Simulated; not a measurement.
# Sr2F8Cu2, PBE: a self-consistent calculation at fixed positions

Program: an electronic-structure code (development build), plane waves with its own PAW datasets. The cell is strained, with displaced atoms. It was generated, and needn't be a real material.

## Input

Lengths are in Å, energies in eV and positions fractional. Keys for the starting density, mixing and convergence are left out.

```yaml
crystal:
  lattice:
    - [-0.001662, 5.456437, -0.005723]
    - [5.447799, -0.001662, 0.008079]
    - [2.715429, 2.732799, -5.179466]
  atoms:
    - { symbol: Sr, position: [0.242311, 0.276458, 0.511173] }
    - { symbol: Sr, position: [0.76323, 0.753366, 0.504289] }
    - { symbol: F, position: [0.755666, 0.283263, 0.7897] }
    - { symbol: F, position: [0.273404, 0.489637, 0.72623] }
    - { symbol: F, position: [0.440268, 0.956674, 0.781425] }
    - { symbol: F, position: [0.973117, 0.803988, 0.732416] }
    - { symbol: F, position: [0.737447, 0.55266, 0.212374] }
    - { symbol: F, position: [0.244088, 0.746975, 0.20864] }
    - { symbol: F, position: [0.032317, 0.208736, 0.244141] }
    - { symbol: F, position: [0.569482, 0.086746, 0.206108] }
    - { symbol: Cu, position: [0.509247, 0.039266, 0.008702] }
    - { symbol: Cu, position: [0.984506, 0.515519, 0.003441] }
kpoints:
  mp_grid: { grid: [4, 4, 4], shift: [0.0, 0.5, 0.0] }
magnetization:
  spin_polarized: false
scf:
  occupations: { method: fermi_dirac }
  lower_state_search: "off"
hamiltonian:
  pseudopotentials: { kind: paw }
  xc: pbe
basis:
  ecutwfc: 420
```

## Result

- Free energy: -26810.0019 eV per cell, -2234.1668 eV per atom (its zero depends on the PAW datasets)
- Energy extrapolated to zero smearing: -26809.8784 eV per cell
- Valence electrons: 114
- k-points at the start of the run: 32
- Spin: not polarised

Electrons near each atom are the smooth valence density's integral over a sphere (radii in Å: Sr 1.40, F 0.96, Cu 1.40). The spheres may overlap, only waves up to 11 Å⁻¹ are summed, and the values aren't ionic charges.

| Atom | Electrons |
|---|---|
| Sr 1 | 8.15 |
| Sr 2 | 8.12 |
| F 3 | 6.99 |
| F 4 | 6.77 |
| F 5 | 6.73 |
| F 6 | 6.78 |
| F 7 | 6.99 |
| F 8 | 6.80 |
| F 9 | 6.75 |
| F 10 | 6.96 |
| Cu 11 | 22.25 |
| Cu 12 | 20.83 |

Long-wave Fourier components of the smooth valence density, as the integral over the cell of the density times exp(-iG·r), in electrons:

| h k l | d, Å | Re | Im |
|---|---|---|---|
| 0 0 1 | 5.181 | 25.8 | -0.36 |
| 1 0 1 | 4.832 | -0.94 | 4.94 |
| 0 1 0 | 4.828 | 0.09 | -2.26 |
| 1 0 0 | 4.824 | 0.78 | 2.69 |
| 0 1 1 | 4.816 | -0.13 | -4.29 |
| 1 -1 0 | 3.856 | -34.0 | -7.04 |
| 1 1 1 | 3.854 | -31.8 | 2.12 |
| 1 -1 1 | 3.099 | -43.5 | -7.41 |
| 1 1 0 | 3.093 | -34.4 | 5.79 |
| 1 1 2 | 3.091 | -36.2 | 8.25 |
| 1 -1 -1 | 3.088 | -43.5 | -8.84 |
| 1 0 2 | 2.921 | -2.75 | 2.96 |
| 0 1 -1 | 2.921 | 3.63 | -2.06 |
| 1 0 -1 | 2.916 | -5.65 | 4.46 |

This state isn't known to be the ground state.
